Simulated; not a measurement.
# Cs3GaF6, PBE: a self-consistent calculation at fixed positions

Program: an electronic-structure code (development build), plane waves with its own PAW datasets. The cell is strained, with displaced atoms. It was generated, and needn't be a real material.

## Input

Lengths are in Å, energies in eV and positions fractional. Keys for the starting density, mixing and convergence are left out.

```yaml
crystal:
  lattice:
    - [0.023979, 4.683976, 4.774176]
    - [4.697975, 0.043986, 4.754168]
    - [4.722514, 4.688507, 0.019447]
  atoms:
    - { symbol: Cs, position: [0.717223, 0.755866, 0.750774] }
    - { symbol: Cs, position: [0.242614, 0.245722, 0.250232] }
    - { symbol: Cs, position: [0.00339, 0.997404, 0.993457] }
    - { symbol: Ga, position: [0.543041, 0.492185, 0.488821] }
    - { symbol: F, position: [0.286373, 0.73119, 0.67555] }
    - { symbol: F, position: [0.693329, 0.315958, 0.705698] }
    - { symbol: F, position: [0.733134, 0.290139, 0.288215] }
    - { symbol: F, position: [0.276223, 0.721543, 0.287541] }
    - { symbol: F, position: [0.738594, 0.710505, 0.259249] }
    - { symbol: F, position: [0.314862, 0.280154, 0.717975] }
kpoints:
  mp_grid: { grid: [4, 4, 4], shift: [0.0, 0.0, 0.5] }
magnetization:
  spin_polarized: false
scf:
  occupations: { method: fermi_dirac, width: 0.0102 }
  lower_state_search: "off"
hamiltonian:
  pseudopotentials: { kind: paw }
  xc: pbe
basis:
  ecutwfc: 420
```

## Result

- Free energy: -25655.6967 eV per cell, -2565.5697 eV per atom (its zero depends on the PAW datasets)
- Energy extrapolated to zero smearing: -25655.6967 eV per cell
- Valence electrons: 82
- k-points at the start of the run: 32
- Spin: not polarised

Electrons near each atom are the smooth valence density's integral over a sphere (radii in Å: Cs 1.40, Ga 1.40, F 0.96). The spheres may overlap, only waves up to 11 Å⁻¹ are summed, and the values aren't ionic charges.

| Atom | Electrons |
|---|---|
| Cs 1 | 6.68 |
| Cs 2 | 6.69 |
| Cs 3 | 6.76 |
| Ga 4 | 12.95 |
| F 5 | 6.69 |
| F 6 | 6.78 |
| F 7 | 6.71 |
| F 8 | 6.67 |
| F 9 | 6.70 |
| F 10 | 6.68 |

Long-wave Fourier components of the smooth valence density, as its integral over the cell times exp(-iG·r), in electrons:

| h k l | d, Å | Re | Im |
|---|---|---|---|
| 1 1 1 | 5.467 | -16.2 | 2.23 |
| 0 0 1 | 5.437 | -14.5 | -1.23 |
| 1 0 0 | 5.429 | -14.2 | 2.87 |
| 0 1 0 | 5.399 | -13.6 | 0.15 |
| 1 1 0 | 4.754 | 19.3 | -4.03 |
| 0 1 1 | 4.698 | 19.8 | 1.19 |
| 1 0 1 | 4.664 | 19.5 | -5.18 |
| 2 1 1 | 3.343 | 10.8 | -1.55 |
| 1 0 -1 | 3.342 | 10.8 | 2.81 |
| 1 2 1 | 3.341 | 12.0 | -0.13 |
| 1 1 2 | 3.327 | 12.6 | -0.66 |
| 0 1 -1 | 3.316 | 10.7 | -0.56 |
| 1 -1 0 | 3.293 | 10.3 | -6.53 |
| 2 2 1 | 2.868 | -4.40 | 2.23 |

This state isn't known to be the ground state.
